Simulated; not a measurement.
# CeIr3B, PBE: a self-consistent calculation at fixed positions

Program: an electronic-structure code (development build), plane waves with its own PAW datasets. The cell is a known structure type with other elements put in, then strained and with its atoms displaced. It was generated, and needn't be a real material.

## Input

Lengths are in Å, energies in eV and positions fractional. Keys for the starting density, mixing and convergence are left out.

```yaml
crystal:
  lattice:
    - [4.170989, -0.006517, 0.028542]
    - [-0.006517, 4.147513, 0.079116]
    - [0.028542, 0.079116, 4.175571]
  atoms:
    - { symbol: Ce, position: [0.012985, 0.998528, 0.007856] }
    - { symbol: Ir, position: [0.999565, 0.491895, 0.500069] }
    - { symbol: Ir, position: [0.490187, 0.003278, 0.501683] }
    - { symbol: Ir, position: [0.512694, 0.497652, 0.989234] }
    - { symbol: B, position: [0.502633, 0.498696, 0.511732] }
kpoints:
  mp_grid: { grid: [4, 4, 4], shift: [0.5, 0.5, 0.5] }
magnetization:
  spin_polarized: false
scf:
  occupations: { method: fermi_dirac }
  lower_state_search: "off"
hamiltonian:
  pseudopotentials: { kind: paw }
  xc: pbe
basis:
  ecutwfc: 420
```

## Result

- Free energy: -42539.8820 eV per cell, -8507.9764 eV per atom (its zero depends on the PAW datasets)
- Energy extrapolated to zero smearing: -42539.8129 eV per cell
- Valence electrons: 66
- k-points at the start of the run: 32
- Spin: not polarised

Electrons near each atom are the smooth valence density's integral over a sphere (radii in Å: Ce 1.40, Ir 1.40, B 1.15). The spheres may overlap, only waves up to 11 Å⁻¹ are summed, and the values aren't ionic charges.

| Atom | Electrons |
|---|---|
| Ce 1 | 9.62 |
| Ir 2 | 16.29 |
| Ir 3 | 16.31 |
| Ir 4 | 16.31 |
| B 5 | 3.83 |

Long-wave Fourier components of the smooth valence density, as its integral over the cell times exp(-iG·r), in electrons:

| h k l | d, Å | Re | Im |
|---|---|---|---|
| 0 0 1 | 4.173 | -7.62 | 0.81 |
| 1 0 0 | 4.171 | -7.55 | -0.29 |
| 0 1 0 | 4.145 | -7.56 | -1.05 |
| 0 1 1 | 2.998 | -4.04 | -0.30 |
| 1 0 1 | 2.970 | -4.13 | -0.13 |
| 1 -1 0 | 2.945 | -4.09 | -1.70 |
| 1 1 0 | 2.935 | -4.09 | -1.90 |
| 1 0 -1 | 2.930 | -4.01 | 2.06 |
| 0 1 -1 | 2.886 | -4.11 | 1.48 |
| 1 1 1 | 2.443 | 25.4 | 0.43 |
| 1 -1 -1 | 2.426 | 25.0 | -1.08 |
| 1 -1 1 | 2.387 | 24.5 | -0.28 |
| 1 1 -1 | 2.360 | 24.0 | -0.35 |
| 0 0 2 | 2.087 | 20.6 | 0.43 |

This state isn't known to be the ground state.
